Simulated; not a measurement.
# Se2Br6O8, PBE: a self-consistent calculation at fixed positions

Program: an electronic-structure code (development build), plane waves with its own PAW datasets. The cell is a known structure type with other elements put in, then strained and with its atoms displaced. It was generated, and needn't be a real material.

## Input

Lengths are in Å, energies in eV and positions fractional. Keys for the starting density, mixing and convergence are left out.

```yaml
crystal:
  lattice:
    - [-0.006791, 5.229202, 3.672899]
    - [-0.0511, -5.20952, 3.6445]
    - [7.288718, 0.020883, -3.716621]
  atoms:
    - { symbol: Se, position: [0.09745, 0.126252, 0.248507] }
    - { symbol: Se, position: [0.844935, 0.896992, 0.746626] }
    - { symbol: Br, position: [0.636221, 0.614831, 0.231357] }
    - { symbol: Br, position: [0.373923, 0.390352, 0.780377] }
    - { symbol: Br, position: [0.52456, 0.027939, 0.010535] }
    - { symbol: Br, position: [0.045879, 0.499512, 0.022047] }
    - { symbol: Br, position: [0.759365, 0.285928, 0.508277] }
    - { symbol: Br, position: [0.254337, 0.761999, 0.497003] }
    - { symbol: O, position: [0.712174, 0.689667, 0.997292] }
    - { symbol: O, position: [0.225017, 0.215881, 0.960043] }
    - { symbol: O, position: [0.497012, 0.462779, 0.488277] }
    - { symbol: O, position: [0.03292, 0.011739, 0.509058] }
    - { symbol: O, position: [0.355019, 0.966066, 0.250299] }
    - { symbol: O, position: [0.63055, 0.021416, 0.728395] }
    - { symbol: O, position: [0.927681, 0.389614, 0.284275] }
    - { symbol: O, position: [0.090408, 0.686168, 0.741751] }
kpoints:
  mp_grid: { grid: [3, 4, 3], shift: [0.5, 0.0, 0.0] }
magnetization:
  spin_polarized: false
scf:
  occupations: { method: fermi_dirac }
  lower_state_search: "off"
hamiltonian:
  pseudopotentials: { kind: paw }
  xc: pbe
basis:
  ecutwfc: 420
```

## Result

- Free energy: -32143.5367 eV per cell, -2008.9710 eV per atom (its zero depends on the PAW datasets)
- Energy extrapolated to zero smearing: -32143.2888 eV per cell
- Valence electrons: 122
- k-points at the start of the run: 19
- Spin: not polarised

Electrons near each atom are the smooth valence density's integral over a sphere (radii in Å: Se 1.40, Br 1.40, O 0.95). The spheres may overlap, only waves up to 11 Å⁻¹ are summed, and the values aren't ionic charges.

| Atom | Electrons |
|---|---|
| Se 1 | 14.39 |
| Se 2 | 14.88 |
| Br 3 | 5.79 |
| Br 4 | 5.77 |
| Br 5 | 5.71 |
| Br 6 | 5.73 |
| Br 7 | 5.68 |
| Br 8 | 5.69 |
| O 9 | 5.30 |
| O 10 | 5.27 |
| O 11 | 5.26 |
| O 12 | 5.25 |
| O 13 | 5.28 |
| O 14 | 5.51 |
| O 15 | 5.29 |
| O 16 | 5.26 |

Long-wave Fourier components of the smooth valence density, as its integral over the cell times exp(-iG·r), in electrons:

| h k l | d, Å | Re | Im |
|---|---|---|---|
| 0 0 1 | 7.259 | -0.79 | 0.36 |
| 1 0 -1 | 5.567 | 11.3 | 2.81 |
| 0 1 -1 | 5.561 | 15.1 | -3.92 |
| 1 0 0 | 5.535 | 13.8 | 0.82 |
| 0 1 0 | 5.492 | 15.5 | -2.10 |
| 1 -1 0 | 5.219 | 19.6 | 2.11 |
| 1 -1 1 | 4.255 | -2.07 | 4.22 |
| 1 -1 -1 | 4.221 | 7.74 | 0.21 |
| 0 1 -2 | 3.794 | -22.7 | 1.07 |
| 1 0 -2 | 3.784 | -18.3 | -3.27 |
| 1 0 1 | 3.754 | -15.3 | -3.59 |
| 0 1 1 | 3.728 | -16.7 | 4.68 |
| 1 1 -1 | 3.658 | 16.5 | -0.12 |
| 0 0 2 | 3.629 | -16.4 | 0.90 |

This state isn't known to be the ground state.
